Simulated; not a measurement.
# Si2Ni2Y, PBE: a self-consistent calculation at fixed positions

Program: an electronic-structure code (development build), plane waves with its own PAW datasets. The cell is strained, with displaced atoms. It was generated, and needn't be a real material.

## Input

Lengths are in Å, energies in eV and positions fractional. Keys for the starting density, mixing and convergence are left out.

```yaml
crystal:
  lattice:
    - [-0.002062, 3.962181, -0.00065]
    - [3.959578, -0.002062, -0.001455]
    - [1.980513, 1.980843, -4.776849]
  atoms:
    - { symbol: Si, position: [0.304721, 0.33067, 0.26669] }
    - { symbol: Si, position: [0.573729, 0.546603, 0.819961] }
    - { symbol: Ni, position: [0.791315, 0.203134, 0.461379] }
    - { symbol: Ni, position: [0.295591, 0.773545, 0.486115] }
    - { symbol: "Y", position: [0.01684, 0.005205, 0.989572] }
kpoints:
  mp_grid: { grid: [5, 5, 4], shift: [0.0, 0.0, 0.5] }
magnetization:
  spin_polarized: false
scf:
  occupations: { method: cold, width: 0.014 }
  lower_state_search: "off"
hamiltonian:
  pseudopotentials: { kind: paw }
  xc: pbe
basis:
  ecutwfc: 420
```

## Result

- Free energy: -16801.6247 eV per cell, -3360.3249 eV per atom (its zero depends on the PAW datasets)
- Energy extrapolated to zero smearing: -16801.6247 eV per cell
- Valence electrons: 55
- k-points at the start of the run: 50
- Spin: not polarised

Electrons near each atom are the smooth valence density's integral over a sphere (radii in Å: Si 1.40, Ni 1.38, Y 1.40). The spheres may overlap, only waves up to 11 Å⁻¹ are summed, and the values aren't ionic charges.

| Atom | Electrons |
|---|---|
| Si 1 | 4.70 |
| Si 2 | 3.72 |
| Ni 3 | 18.10 |
| Ni 4 | 17.96 |
| Y 5 | 9.03 |

Long-wave Fourier components of the smooth valence density, as its integral over the cell times exp(-iG·r), in electrons:

| h k l | d, Å | Re | Im |
|---|---|---|---|
| 0 0 1 | 4.776 | -22.7 | -4.98 |
| 1 0 1 | 3.660 | 6.18 | -0.91 |
| 1 0 0 | 3.659 | 3.94 | -1.47 |
| 0 1 1 | 3.659 | -4.68 | -2.18 |
| 0 1 0 | 3.657 | 10.5 | -0.80 |
| 1 -1 0 | 2.802 | -17.7 | 8.43 |
| 1 1 1 | 2.799 | -18.7 | 1.49 |
| 1 0 2 | 2.482 | 0.31 | -0.14 |
| 0 1 2 | 2.482 | 12.9 | 3.90 |
| 1 0 -1 | 2.482 | 3.01 | 0.41 |
| 0 1 -1 | 2.480 | 0.95 | 0.24 |
| 1 -1 -1 | 2.417 | 24.0 | -11.9 |
| 1 -1 1 | 2.417 | 27.7 | -4.45 |
| 1 1 2 | 2.416 | 26.3 | 2.87 |

This state isn't known to be the ground state.
